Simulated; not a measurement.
# SrBi2Se6, LDA: a self-consistent calculation at fixed positions

Program: an electronic-structure code (development build), plane waves with its own PAW datasets. The cell is a known structure type with other elements put in, at an estimated volume. It was generated, and needn't be a real material.

## Input

Lengths are in Å, energies in eV and positions fractional. Keys for the starting density, mixing and convergence are left out.

```yaml
crystal:
  lattice:
    - [3.379917, 5.854187, 0.0]
    - [-3.379917, 5.854187, 0.0]
    - [0.0, 0.0, 6.51509]
  atoms:
    - { symbol: Sr, position: [0.0, 0.0, 0.0] }
    - { symbol: Bi, position: [0.33333, 0.33334, 0.5] }
    - { symbol: Bi, position: [0.66667, 0.66666, 0.5] }
    - { symbol: Se, position: [0.6278, 0.3722, 0.2764] }
    - { symbol: Se, position: [0.0, 0.6278, 0.2764] }
    - { symbol: Se, position: [0.3722, 0.0, 0.2764] }
    - { symbol: Se, position: [0.0, 0.3722, 0.7236] }
    - { symbol: Se, position: [0.3722, 0.6278, 0.7236] }
    - { symbol: Se, position: [0.6278, 0.0, 0.7236] }
kpoints:
  mp_grid: { grid: [3, 3, 3], shift: [0.0, 0.0, 0.5] }
magnetization:
  spin_polarized: false
scf:
  occupations: { method: fermi_dirac }
  lower_state_search: "off"
hamiltonian:
  pseudopotentials: { kind: paw }
  xc: lda
basis:
  ecutwfc: 420
```

## Result

- Free energy: -59916.1579 eV per cell, -6657.3509 eV per atom (its zero depends on the PAW datasets)
- Energy extrapolated to zero smearing: -59916.1202 eV per cell
- Valence electrons: 136
- k-points at the start of the run: 7
- Spin: not polarised

Electrons near each atom are the smooth valence density's integral over a sphere (radii in Å: Sr 1.40, Bi 1.40, Se 1.40). The spheres may overlap, only waves up to 11 Å⁻¹ are summed, and the values aren't ionic charges.

| Atom | Electrons |
|---|---|
| Sr 1 | 8.02 |
| Bi 2 | 13.13 |
| Bi 3 | 13.13 |
| Se 4 | 15.11 |
| Se 5 | 15.11 |
| Se 6 | 15.11 |
| Se 7 | 15.11 |
| Se 8 | 15.11 |
| Se 9 | 15.11 |

Long-wave Fourier components of the smooth valence density, as its integral over the cell times exp(-iG·r), in electrons:

| h k l | d, Å | Re | Im |
|---|---|---|---|
| 0 0 1 | 6.515 | -31.8 | 0.00 |
| 0 1 0 | 5.854 | -15.6 | 0.00 |
| 1 0 0 | 5.854 | -15.6 | 0.00 |
| 1 1 0 | 5.854 | -15.6 | 0.00 |
| 1 1 1 | 4.354 | 18.6 | 0.00 |
| 1 1 -1 | 4.354 | 18.6 | 0.00 |
| 0 1 1 | 4.354 | 18.6 | 0.00 |
| 0 1 -1 | 4.354 | 18.6 | 0.00 |
| 1 0 1 | 4.354 | 18.6 | 0.00 |
| 1 0 -1 | 4.354 | 18.6 | 0.00 |
| 1 2 0 | 3.380 | -10.6 | 0.00 |
| 1 -1 0 | 3.380 | -10.6 | 0.00 |
| 2 1 0 | 3.380 | -10.6 | 0.00 |
| 0 0 2 | 3.257 | -42.8 | 0.00 |

This state isn't known to be the ground state.
